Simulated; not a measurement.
# Ni4Lu2, a composed functional: a self-consistent calculation at fixed positions

Program: an electronic-structure code (development build), plane waves with its own PAW datasets. The cell is a known structure type with other elements put in, at an estimated volume. It was generated, and needn't be a real material.

## Input

Lengths are in Å, energies in eV and positions fractional. Keys for the starting density, mixing and convergence are left out.

```yaml
crystal:
  lattice:
    - [0.0, 3.56441, 3.56441]
    - [3.56441, 0.0, 3.56441]
    - [3.56441, 3.56441, 0.0]
  atoms:
    - { symbol: Ni, position: [0.625, 0.625, 0.625] }
    - { symbol: Ni, position: [0.125, 0.625, 0.625] }
    - { symbol: Ni, position: [0.625, 0.625, 0.125] }
    - { symbol: Ni, position: [0.625, 0.125, 0.625] }
    - { symbol: Lu, position: [0.0, 0.0, 0.0] }
    - { symbol: Lu, position: [0.25, 0.25, 0.25] }
kpoints:
  mp_grid: { grid: [5, 5, 5], shift: [0.0, 0.0, 0.0] }
magnetization:
  spin_polarized: false
scf:
  occupations: { method: fermi_dirac, width: 0.0213 }
  lower_state_search: "off"
hamiltonian:
  pseudopotentials: { kind: paw }
  xc:
    exchange: { pbe: { weight: 1.0, kappa: 0.674, mu: 0.2703 } }
    correlation: lyp
basis:
  ecutwfc: 420
```

## Result

- Free energy: -52996.9331 eV per cell, -8832.8222 eV per atom (its zero depends on the PAW datasets)
- Energy extrapolated to zero smearing: -52996.9265 eV per cell
- Valence electrons: 122
- k-points at the start of the run: 10
- Spin: not polarised

Electrons near each atom are the smooth valence density's integral over a sphere (radii in Å: Ni 1.38, Lu 1.40). The spheres may overlap, only waves up to 11 Å⁻¹ are summed, and the values aren't ionic charges.

| Atom | Electrons |
|---|---|
| Ni 1 | 17.84 |
| Ni 2 | 17.84 |
| Ni 3 | 17.84 |
| Ni 4 | 17.84 |
| Lu 5 | 23.04 |
| Lu 6 | 23.04 |

Long-wave Fourier components of the smooth valence density, as its integral over the cell times exp(-iG·r), in electrons:

| h k l | d, Å | Re | Im |
|---|---|---|---|
| 0 1 0 | 4.116 | -1.81 | 1.81 |
| 1 0 0 | 4.116 | -1.81 | 1.81 |
| 0 0 1 | 4.116 | -1.81 | 1.81 |
| 1 1 1 | 4.116 | -1.81 | -1.81 |
| 0 1 -1 | 2.520 | 30.6 | 0.00 |
| 1 0 -1 | 2.520 | 30.6 | 0.00 |
| 1 -1 0 | 2.520 | 30.6 | 0.00 |
| 1 2 1 | 2.520 | 30.6 | 0.00 |
| 2 1 1 | 2.520 | 30.6 | 0.00 |
| 1 1 2 | 2.520 | 30.6 | 0.00 |
| 0 2 1 | 2.149 | 29.2 | 29.2 |
| 1 1 -1 | 2.149 | 29.2 | -29.2 |
| 1 2 0 | 2.149 | 29.2 | 29.2 |
| 1 -1 1 | 2.149 | 29.2 | -29.2 |

This state isn't known to be the ground state.
